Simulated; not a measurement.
# Cu2Br2, r2SCAN: a self-consistent calculation at fixed positions

Program: an electronic-structure code (development build), plane waves with its own PAW datasets. The cell is a known structure type with other elements put in, at an estimated volume. It was generated, and needn't be a real material.

## Input

Lengths are in Å, energies in eV and positions fractional. Keys for the starting density, mixing and convergence are left out.

```yaml
crystal:
  lattice:
    - [3.044492, 0.0, 0.0]
    - [0.0, 3.948019, 0.0]
    - [0.0, 0.0, 6.737167]
  atoms:
    - { symbol: Cu, position: [0.0, 0.5, 0.449] }
    - { symbol: Cu, position: [0.5, 0.0, 0.551] }
    - { symbol: Br, position: [0.0, 0.0, 0.223] }
    - { symbol: Br, position: [0.5, 0.5, 0.777] }
kpoints:
  mp_grid: { grid: [6, 5, 3], shift: [0.5, 0.0, 0.5] }
magnetization:
  spin_polarized: false
scf:
  occupations: { method: fermi_dirac }
  lower_state_search: "off"
hamiltonian:
  pseudopotentials: { kind: paw }
  xc: r2scan
basis:
  ecutwfc: 500
```

## Result

- Free energy: -18848.4990 eV per cell, -4712.1247 eV per atom (its zero depends on the PAW datasets)
- Energy extrapolated to zero smearing: -18848.4987 eV per cell
- Valence electrons: 52
- k-points at the start of the run: 18
- Spin: not polarised

Electrons near each atom are the smooth valence density's integral over a sphere (radii in Å: Cu 1.40, Br 1.40). The spheres may overlap, only waves up to 11 Å⁻¹ are summed, and the values aren't ionic charges.

| Atom | Electrons |
|---|---|
| Cu 1 | 18.53 |
| Cu 2 | 18.53 |
| Br 3 | 6.17 |
| Br 4 | 6.17 |

Long-wave Fourier components of the smooth valence density, as the integral over the cell of the density times exp(-iG·r), in electrons:

| h k l | d, Å | Re | Im |
|---|---|---|---|
| 0 0 1 | 6.737 | -31.9 | 0.00 |
| 0 1 1 | 3.406 | 0.00 | 2.73 |
| 0 1 -1 | 3.406 | 0.00 | -2.73 |
| 0 0 2 | 3.369 | 17.9 | 0.00 |
| 1 0 1 | 2.774 | 0.00 | -13.6 |
| 1 0 -1 | 2.774 | 0.00 | 13.6 |
| 0 1 2 | 2.563 | 0.00 | -17.4 |
| 0 1 -2 | 2.563 | 0.00 | 17.4 |
| 1 1 0 | 2.411 | -22.7 | 0.00 |
| 1 -1 0 | 2.411 | -22.7 | 0.00 |
| 1 1 1 | 2.270 | 24.2 | 0.00 |
| 1 1 -1 | 2.270 | 24.2 | 0.00 |
| 1 -1 1 | 2.270 | 24.2 | 0.00 |
| 1 -1 -1 | 2.270 | 24.2 | 0.00 |

This state isn't known to be the ground state.
